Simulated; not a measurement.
# Al2LuSb2, PBEsol: a self-consistent calculation at fixed positions

Program: an electronic-structure code (development build), plane waves with its own PAW datasets. The cell is a known structure type with other elements put in, at an estimated volume. It was generated, and needn't be a real material.

## Input

Lengths are in Å, energies in eV and positions fractional. Keys for the starting density, mixing and convergence are left out.

```yaml
crystal:
  lattice:
    - [4.424849, 0.0, 0.0]
    - [-2.212425, 3.832037, 0.0]
    - [0.0, 0.0, 7.036149]
  atoms:
    - { symbol: Al, position: [0.3333, 0.6667, 0.6415] }
    - { symbol: Al, position: [0.6667, 0.3333, 0.3585] }
    - { symbol: Lu, position: [0.0, 0.0, 0.0] }
    - { symbol: Sb, position: [0.3333, 0.6667, 0.25137] }
    - { symbol: Sb, position: [0.6667, 0.3333, 0.74863] }
kpoints:
  mp_grid: { grid: [5, 5, 3], shift: [0.0, 0.0, 0.5] }
magnetization:
  spin_polarized: false
scf:
  occupations: { method: fermi_dirac }
  lower_state_search: "off"
hamiltonian:
  pseudopotentials: { kind: paw }
  xc: pbesol
basis:
  ecutwfc: 420
```

## Result

- Free energy: -28476.7520 eV per cell, -5695.3504 eV per atom (its zero depends on the PAW datasets)
- Energy extrapolated to zero smearing: -28476.6754 eV per cell
- Valence electrons: 61
- k-points at the start of the run: 24
- Spin: not polarised

Electrons near each atom are the smooth valence density's integral over a sphere (radii in Å: Al 1.40, Lu 1.40, Sb 1.40). The spheres may overlap, only waves up to 11 Å⁻¹ are summed, and the values aren't ionic charges.

| Atom | Electrons |
|---|---|
| Al 1 | 2.10 |
| Al 2 | 2.10 |
| Lu 3 | 22.85 |
| Sb 4 | 13.36 |
| Sb 5 | 13.36 |

Long-wave Fourier components of the smooth valence density, as its integral over the cell times exp(-iG·r), in electrons:

| h k l | d, Å | Re | Im |
|---|---|---|---|
| 0 0 1 | 7.036 | 19.9 | 0.00 |
| 1 0 0 | 3.832 | 7.73 | 0.00 |
| 0 1 0 | 3.832 | 7.73 | 0.00 |
| 1 -1 0 | 3.832 | 7.72 | 0.00 |
| 0 0 2 | 3.518 | -1.76 | 0.00 |
| 1 0 1 | 3.365 | 2.90 | 0.00 |
| 1 0 -1 | 3.365 | 34.6 | 0.00 |
| 0 1 1 | 3.365 | 34.6 | 0.00 |
| 0 1 -1 | 3.365 | 2.90 | 0.00 |
| 1 -1 1 | 3.365 | 34.6 | 0.00 |
| 1 -1 -1 | 3.365 | 2.91 | 0.00 |
| 0 1 2 | 2.592 | 23.4 | 0.00 |
| 0 1 -2 | 2.592 | 23.3 | 0.00 |
| 1 0 2 | 2.592 | 23.3 | 0.00 |

This state isn't known to be the ground state.
